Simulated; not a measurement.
# F8Pd2Sr2, r2SCAN: a self-consistent calculation at fixed positions

Program: an electronic-structure code (development build), plane waves with its own PAW datasets. The cell is a known structure type with other elements put in, at an estimated volume. It was generated, and needn't be a real material.

## Input

Lengths are in Å, energies in eV and positions fractional. Keys for the starting density, mixing and convergence are left out.

```yaml
crystal:
  lattice:
    - [0.0, 5.524788, 0.0]
    - [5.524788, 0.0, 0.0]
    - [2.762394, 2.762394, -5.910651]
  atoms:
    - { symbol: F, position: [0.227, 0.322, 0.836] }
    - { symbol: F, position: [0.072, 0.187, 0.336] }
    - { symbol: F, position: [0.937, 0.842, 0.836] }
    - { symbol: F, position: [0.592, 0.477, 0.336] }
    - { symbol: F, position: [0.523, 0.928, 0.664] }
    - { symbol: F, position: [0.678, 0.063, 0.164] }
    - { symbol: F, position: [0.813, 0.408, 0.664] }
    - { symbol: F, position: [0.158, 0.773, 0.164] }
    - { symbol: Pd, position: [0.0, 0.0, 0.0] }
    - { symbol: Pd, position: [0.75, 0.25, 0.5] }
    - { symbol: Sr, position: [0.5, 0.5, 0.0] }
    - { symbol: Sr, position: [0.25, 0.75, 0.5] }
kpoints:
  mp_grid: { grid: [4, 4, 3], shift: [0.0, 0.0, 0.5] }
magnetization:
  spin_polarized: false
scf:
  occupations: { method: fermi_dirac }
  lower_state_search: "off"
hamiltonian:
  pseudopotentials: { kind: paw }
  xc: r2scan
basis:
  ecutwfc: 500
```

## Result

- Free energy: -27560.0219 eV per cell, -2296.6685 eV per atom (its zero depends on the PAW datasets)
- Energy extrapolated to zero smearing: -27559.7720 eV per cell
- Valence electrons: 112
- k-points at the start of the run: 26
- Spin: not polarised

Electrons near each atom are the smooth valence density's integral over a sphere (radii in Å: F 0.96, Pd 1.40, Sr 1.40). The spheres may overlap, only waves up to 11 Å⁻¹ are summed, and the values aren't ionic charges.

| Atom | Electrons |
|---|---|
| F 1 | 6.82 |
| F 2 | 6.82 |
| F 3 | 6.82 |
| F 4 | 6.82 |
| F 5 | 6.82 |
| F 6 | 6.82 |
| F 7 | 6.82 |
| F 8 | 6.82 |
| Pd 9 | 18.50 |
| Pd 10 | 18.50 |
| Sr 11 | 7.97 |
| Sr 12 | 7.97 |

Long-wave Fourier components of the smooth valence density, as the integral over the cell of the density times exp(-iG·r), in electrons:

| h k l | d, Å | Re | Im |
|---|---|---|---|
| 0 1 0 | 5.005 | 12.1 | -12.1 |
| 0 1 1 | 5.005 | 12.1 | 12.1 |
| 1 0 0 | 5.005 | 12.1 | 12.1 |
| 1 0 1 | 5.005 | 12.1 | -12.1 |
| 1 1 0 | 3.259 | 35.6 | 0.00 |
| 1 1 2 | 3.259 | 35.6 | 0.00 |
| 1 -1 1 | 3.259 | 35.6 | 0.00 |
| 1 -1 -1 | 3.259 | 35.6 | 0.00 |
| 0 1 2 | 3.208 | 13.6 | -13.6 |
| 0 1 -1 | 3.208 | 13.6 | 13.6 |
| 1 0 2 | 3.208 | 13.6 | 13.6 |
| 1 0 -1 | 3.208 | 13.6 | -13.6 |
| 0 0 2 | 2.955 | 11.0 | 0.00 |
| 0 2 1 | 2.762 | 3.97 | 0.00 |

This state isn't known to be the ground state.
